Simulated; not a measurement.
# Rh8Cu4Ce4, a composed functional: a self-consistent calculation at fixed positions

Program: an electronic-structure code (development build), plane waves with its own PAW datasets. The cell is a known structure type with other elements put in, at an estimated volume. It was generated, and needn't be a real material.

## Input

Lengths are in Å, energies in eV and positions fractional. Keys for the starting density, mixing and convergence are left out.

```yaml
crystal:
  lattice:
    - [6.211631, 0.0, 0.0]
    - [0.0, 6.91711, 0.0]
    - [-0.846676, 0.0, 6.526162]
  atoms:
    - { symbol: Rh, position: [0.58427, 0.27451, 0.0001] }
    - { symbol: Rh, position: [0.41573, 0.77451, 0.4999] }
    - { symbol: Rh, position: [0.41573, 0.72549, 0.9999] }
    - { symbol: Rh, position: [0.58427, 0.22549, 0.5001] }
    - { symbol: Rh, position: [0.09708, 0.38993, 0.27863] }
    - { symbol: Rh, position: [0.90292, 0.88993, 0.22137] }
    - { symbol: Rh, position: [0.90292, 0.61007, 0.72137] }
    - { symbol: Rh, position: [0.09708, 0.11007, 0.77863] }
    - { symbol: Cu, position: [0.0717, 0.6618, 0.0515] }
    - { symbol: Cu, position: [0.9283, 0.1618, 0.4485] }
    - { symbol: Cu, position: [0.9283, 0.3382, 0.9485] }
    - { symbol: Cu, position: [0.0717, 0.8382, 0.5515] }
    - { symbol: Ce, position: [0.30802, 0.04914, 0.1993] }
    - { symbol: Ce, position: [0.69198, 0.54914, 0.3007] }
    - { symbol: Ce, position: [0.69198, 0.95086, 0.8007] }
    - { symbol: Ce, position: [0.30802, 0.45086, 0.6993] }
kpoints:
  mp_grid: { grid: [3, 3, 3], shift: [0.5, 0.5, 0.0] }
magnetization:
  spin_polarized: false
scf:
  occupations: { method: fermi_dirac }
  lower_state_search: "off"
hamiltonian:
  pseudopotentials: { kind: paw }
  xc: { exchange: { slater: 0.39, pbe: 0.61 }, correlation: pbe }
basis:
  ecutwfc: 420
```

## Result

- Free energy: -102941.2650 eV per cell, -6433.8291 eV per atom (its zero depends on the PAW datasets)
- Energy extrapolated to zero smearing: -102941.0152 eV per cell
- Valence electrons: 260
- k-points at the start of the run: 10
- Spin: not polarised

Electrons near each atom are the smooth valence density's integral over a sphere (radii in Å: Rh 1.40, Cu 1.40, Ce 1.40). The spheres may overlap, only waves up to 11 Å⁻¹ are summed, and the values aren't ionic charges.

| Atom | Electrons |
|---|---|
| Rh 1 | 16.40 |
| Rh 2 | 16.40 |
| Rh 3 | 16.40 |
| Rh 4 | 16.40 |
| Rh 5 | 16.44 |
| Rh 6 | 16.44 |
| Rh 7 | 16.44 |
| Rh 8 | 16.44 |
| Cu 9 | 19.28 |
| Cu 10 | 19.28 |
| Cu 11 | 19.28 |
| Cu 12 | 19.28 |
| Ce 13 | 9.60 |
| Ce 14 | 9.60 |
| Ce 15 | 9.60 |
| Ce 16 | 9.60 |

Long-wave Fourier components of the smooth valence density, as its integral over the cell times exp(-iG·r), in electrons:

| h k l | d, Å | Re | Im |
|---|---|---|---|
| 1 0 0 | 6.160 | 47.8 | 0.00 |
| 0 1 1 | 4.747 | -25.1 | 0.00 |
| 0 1 -1 | 4.747 | -25.1 | 0.00 |
| 1 1 0 | 4.600 | 23.5 | 0.00 |
| 1 -1 0 | 4.600 | -23.5 | 0.00 |
| 1 1 -1 | 3.943 | -23.6 | 0.00 |
| 1 -1 -1 | 3.943 | -23.6 | 0.00 |
| 1 1 1 | 3.601 | -13.1 | 0.00 |
| 1 -1 1 | 3.601 | -13.1 | 0.00 |
| 0 2 0 | 3.459 | -45.7 | 0.00 |
| 0 0 2 | 3.263 | 34.2 | 0.00 |
| 2 0 0 | 3.080 | 58.9 | 0.00 |
| 0 2 1 | 3.056 | 15.0 | 0.00 |
| 0 2 -1 | 3.056 | -15.0 | 0.00 |

This state isn't known to be the ground state.
